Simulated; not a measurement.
# Ga3Mg3P3, PBE: a self-consistent calculation at fixed positions

Program: an electronic-structure code (development build), plane waves with its own PAW datasets. The cell is a known structure type with other elements put in, at an estimated volume. It was generated, and needn't be a real material.

## Input

Lengths are in Å, energies in eV and positions fractional. Keys for the starting density, mixing and convergence are left out.

```yaml
crystal:
  lattice:
    - [3.447872, 5.971886, 0.0]
    - [-3.447872, 5.971886, 0.0]
    - [0.0, 0.0, 4.166579]
  atoms:
    - { symbol: Ga, position: [0.0, 0.0, 0.0] }
    - { symbol: Ga, position: [0.3333, 0.3334, 0.5] }
    - { symbol: Ga, position: [0.6667, 0.6666, 0.5] }
    - { symbol: Mg, position: [0.7572, 0.2428, 0.5] }
    - { symbol: Mg, position: [0.2428, 0.0, 0.5] }
    - { symbol: Mg, position: [0.0, 0.7572, 0.5] }
    - { symbol: P, position: [0.4224, 0.5776, 0.0] }
    - { symbol: P, position: [0.5776, 0.0, 0.0] }
    - { symbol: P, position: [0.0, 0.4224, 0.0] }
kpoints:
  mp_grid: { grid: [3, 3, 4], shift: [0.0, 0.0, 0.5] }
magnetization:
  spin_polarized: false
scf:
  occupations: { method: fermi_dirac, width: 0.0258 }
  lower_state_search: "off"
hamiltonian:
  pseudopotentials: { kind: paw }
  xc: pbe
basis:
  ecutwfc: 420
```

## Result

- Free energy: -19385.3351 eV per cell, -2153.9261 eV per atom (its zero depends on the PAW datasets)
- Energy extrapolated to zero smearing: -19385.3273 eV per cell
- Valence electrons: 84
- k-points at the start of the run: 8
- Spin: not polarised

Electrons near each atom are the smooth valence density's integral over a sphere (radii in Å: Ga 1.40, Mg 1.40, P 1.39). The spheres may overlap, only waves up to 11 Å⁻¹ are summed, and the values aren't ionic charges.

| Atom | Electrons |
|---|---|
| Ga 1 | 12.10 |
| Ga 2 | 11.85 |
| Ga 3 | 11.85 |
| Mg 4 | 9.04 |
| Mg 5 | 9.04 |
| Mg 6 | 9.04 |
| P 7 | 4.08 |
| P 8 | 4.08 |
| P 9 | 4.08 |

Long-wave Fourier components of the smooth valence density, as its integral over the cell times exp(-iG·r), in electrons:

| h k l | d, Å | Re | Im |
|---|---|---|---|
| 0 1 0 | 5.972 | 6.74 | 0.00 |
| 1 1 0 | 5.972 | 6.75 | 0.00 |
| 1 0 0 | 5.972 | 6.75 | 0.00 |
| 0 0 1 | 4.167 | -25.8 | 0.00 |
| 1 2 0 | 3.448 | 19.8 | -10.2 |
| 1 -1 0 | 3.448 | 19.8 | -10.2 |
| 2 1 0 | 3.448 | 19.8 | 10.2 |
| 0 1 1 | 3.417 | 9.49 | 0.00 |
| 0 1 -1 | 3.417 | 9.49 | 0.00 |
| 1 0 1 | 3.417 | 9.48 | 0.00 |
| 1 0 -1 | 3.417 | 9.48 | 0.00 |
| 1 1 1 | 3.417 | 9.48 | 0.00 |
| 1 1 -1 | 3.417 | 9.48 | 0.00 |
| 0 2 0 | 2.986 | -3.19 | 0.00 |

This state isn't known to be the ground state.
